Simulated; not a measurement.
# Ta6V2Se6O2, PBE: a self-consistent calculation at fixed positions

Program: an electronic-structure code (development build), plane waves with its own PAW datasets. The cell is a known structure type with other elements put in, then strained and with its atoms displaced. It was generated, and needn't be a real material.

## Input

Lengths are in Å, energies in eV and positions fractional. Keys for the starting density, mixing and convergence are left out.

```yaml
crystal:
  lattice:
    - [4.936746, 6.25215, 0.239029]
    - [4.842982, -6.176057, -0.050184]
    - [-0.114952, -0.14287, -5.927014]
  atoms:
    - { symbol: Ta, position: [0.888983, 0.120797, 0.999868] }
    - { symbol: Ta, position: [0.113623, 0.88091, 0.498812] }
    - { symbol: Ta, position: [0.421167, 0.183376, 0.025915] }
    - { symbol: Ta, position: [0.590345, 0.832355, 0.525782] }
    - { symbol: Ta, position: [0.827022, 0.592697, 0.019921] }
    - { symbol: Ta, position: [0.172995, 0.40762, 0.524222] }
    - { symbol: V, position: [0.705749, 0.30261, 0.431165] }
    - { symbol: V, position: [0.294815, 0.70257, 0.921956] }
    - { symbol: Se, position: [0.887572, 0.120766, 0.517914] }
    - { symbol: Se, position: [0.119393, 0.881838, 0.013633] }
    - { symbol: Se, position: [0.56978, 0.816349, 0.039298] }
    - { symbol: Se, position: [0.438789, 0.189673, 0.541576] }
    - { symbol: Se, position: [0.196535, 0.433361, 0.032217] }
    - { symbol: Se, position: [0.814742, 0.567182, 0.528391] }
    - { symbol: O, position: [0.706856, 0.303047, 0.143901] }
    - { symbol: O, position: [0.306812, 0.697422, 0.636746] }
kpoints:
  mp_grid: { grid: [3, 3, 3], shift: [0.5, 0.5, 0.0] }
magnetization:
  spin_polarized: false
scf:
  occupations: { method: fermi_dirac }
  lower_state_search: "off"
hamiltonian:
  pseudopotentials: { kind: paw }
  xc: pbe
basis:
  ecutwfc: 420
```

## Result

- Free energy: -99354.5332 eV per cell, -6209.6583 eV per atom (its zero depends on the PAW datasets)
- Energy extrapolated to zero smearing: -99354.1524 eV per cell
- Valence electrons: 212
- k-points at the start of the run: 14
- Spin: not polarised

Electrons near each atom are the smooth valence density's integral over a sphere (radii in Å: Ta 1.40, V 1.40, Se 1.40, O 0.95). The spheres may overlap, only waves up to 11 Å⁻¹ are summed, and the values aren't ionic charges.

| Atom | Electrons |
|---|---|
| Ta 1 | 10.71 |
| Ta 2 | 10.72 |
| Ta 3 | 10.74 |
| Ta 4 | 10.72 |
| Ta 5 | 10.71 |
| Ta 6 | 10.74 |
| V 7 | 13.54 |
| V 8 | 13.47 |
| Se 9 | 15.21 |
| Se 10 | 15.18 |
| Se 11 | 15.12 |
| Se 12 | 15.11 |
| Se 13 | 15.18 |
| Se 14 | 15.22 |
| O 15 | 5.73 |
| O 16 | 5.72 |

Long-wave Fourier components of the smooth valence density, as its integral over the cell times exp(-iG·r), in electrons:

| h k l | d, Å | Re | Im |
|---|---|---|---|
| 1 0 0 | 7.732 | 3.95 | 0.61 |
| 0 1 0 | 7.628 | 2.86 | -0.81 |
| 1 -1 0 | 6.208 | -17.6 | 0.00 |
| 0 0 1 | 5.919 | -0.42 | 0.88 |
| 1 1 0 | 4.887 | 6.41 | 1.13 |
| 1 0 -1 | 4.841 | -14.6 | -24.3 |
| 0 1 -1 | 4.678 | 12.0 | 23.4 |
| 0 1 1 | 4.674 | -11.6 | 24.2 |
| 1 0 1 | 4.571 | 12.6 | -24.5 |
| 1 -1 -1 | 4.388 | 7.53 | 14.3 |
| 1 -1 1 | 4.187 | -5.21 | 13.4 |
| 2 0 0 | 3.866 | -21.7 | 0.35 |
| 1 1 -1 | 3.841 | 1.27 | 1.19 |
| 2 -1 0 | 3.830 | 18.2 | -0.87 |

This state isn't known to be the ground state.
